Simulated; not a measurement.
# Au2Bi2Br8, r2SCAN: a self-consistent calculation at fixed positions

Program: an electronic-structure code (development build), plane waves with its own PAW datasets. The cell is a known structure type with other elements put in, at an estimated volume. It was generated, and needn't be a real material.

## Input

Lengths are in Å, energies in eV and positions fractional. Keys for the starting density, mixing and convergence are left out.

```yaml
crystal:
  lattice:
    - [0.0, 6.043145, 0.0]
    - [6.379279, -3.021572, 0.0]
    - [2.103606, 0.0, -9.82078]
  atoms:
    - { symbol: Au, position: [0.0, 0.5, 0.5] }
    - { symbol: Au, position: [0.5, 0.5, 0.0] }
    - { symbol: Bi, position: [0.226, 0.0, 0.75] }
    - { symbol: Bi, position: [0.774, 0.0, 0.25] }
    - { symbol: Br, position: [0.7956, 0.124, 0.57] }
    - { symbol: Br, position: [0.6716, 0.876, 0.93] }
    - { symbol: Br, position: [0.2044, 0.876, 0.43] }
    - { symbol: Br, position: [0.3284, 0.124, 0.07] }
    - { symbol: Br, position: [0.7211, 0.5388, 0.645] }
    - { symbol: Br, position: [0.1823, 0.4612, 0.855] }
    - { symbol: Br, position: [0.2789, 0.4612, 0.355] }
    - { symbol: Br, position: [0.8177, 0.5388, 0.145] }
kpoints:
  mp_grid: { grid: [4, 3, 2], shift: [0.5, 0.5, 0.0] }
magnetization:
  spin_polarized: false
scf:
  occupations: { method: fermi_dirac }
  lower_state_search: "off"
hamiltonian:
  pseudopotentials: { kind: paw }
  xc: r2scan
basis:
  ecutwfc: 500
```

## Result

- Free energy: -73491.6237 eV per cell, -6124.3020 eV per atom (its zero depends on the PAW datasets)
- Energy extrapolated to zero smearing: -73491.4495 eV per cell
- Valence electrons: 124
- k-points at the start of the run: 12
- Spin: not polarised

Electrons near each atom are the smooth valence density's integral over a sphere (radii in Å: Au 1.40, Bi 1.40, Br 1.40). The spheres may overlap, only waves up to 11 Å⁻¹ are summed, and the values aren't ionic charges.

| Atom | Electrons |
|---|---|
| Au 1 | 18.17 |
| Au 2 | 18.17 |
| Bi 3 | 12.47 |
| Bi 4 | 12.47 |
| Br 5 | 6.14 |
| Br 6 | 6.14 |
| Br 7 | 6.14 |
| Br 8 | 6.14 |
| Br 9 | 6.15 |
| Br 10 | 6.15 |
| Br 11 | 6.15 |
| Br 12 | 6.15 |

Long-wave Fourier components of the smooth valence density, as its integral over the cell times exp(-iG·r), in electrons:

| h k l | d, Å | Re | Im |
|---|---|---|---|
| 0 1 0 | 6.238 | -14.6 | 0.00 |
| 1 0 0 | 5.439 | 4.02 | 0.00 |
| 1 -1 0 | 5.439 | 4.02 | 0.00 |
| 1 0 1 | 4.953 | -20.3 | 0.00 |
| 1 -1 -1 | 4.953 | 20.3 | 0.00 |
| 0 0 2 | 4.910 | 16.3 | 0.00 |
| 1 0 -1 | 4.584 | -46.6 | 0.00 |
| 1 -1 1 | 4.584 | 46.6 | 0.00 |
| 0 1 2 | 4.324 | -43.3 | 0.00 |
| 1 0 2 | 3.822 | 11.0 | 0.00 |
| 1 -1 -2 | 3.822 | 11.0 | 0.00 |
| 0 1 -2 | 3.517 | -29.6 | 0.00 |
| 1 0 -2 | 3.490 | -17.6 | 0.00 |
| 1 -1 2 | 3.490 | -17.6 | 0.00 |

This state isn't known to be the ground state.
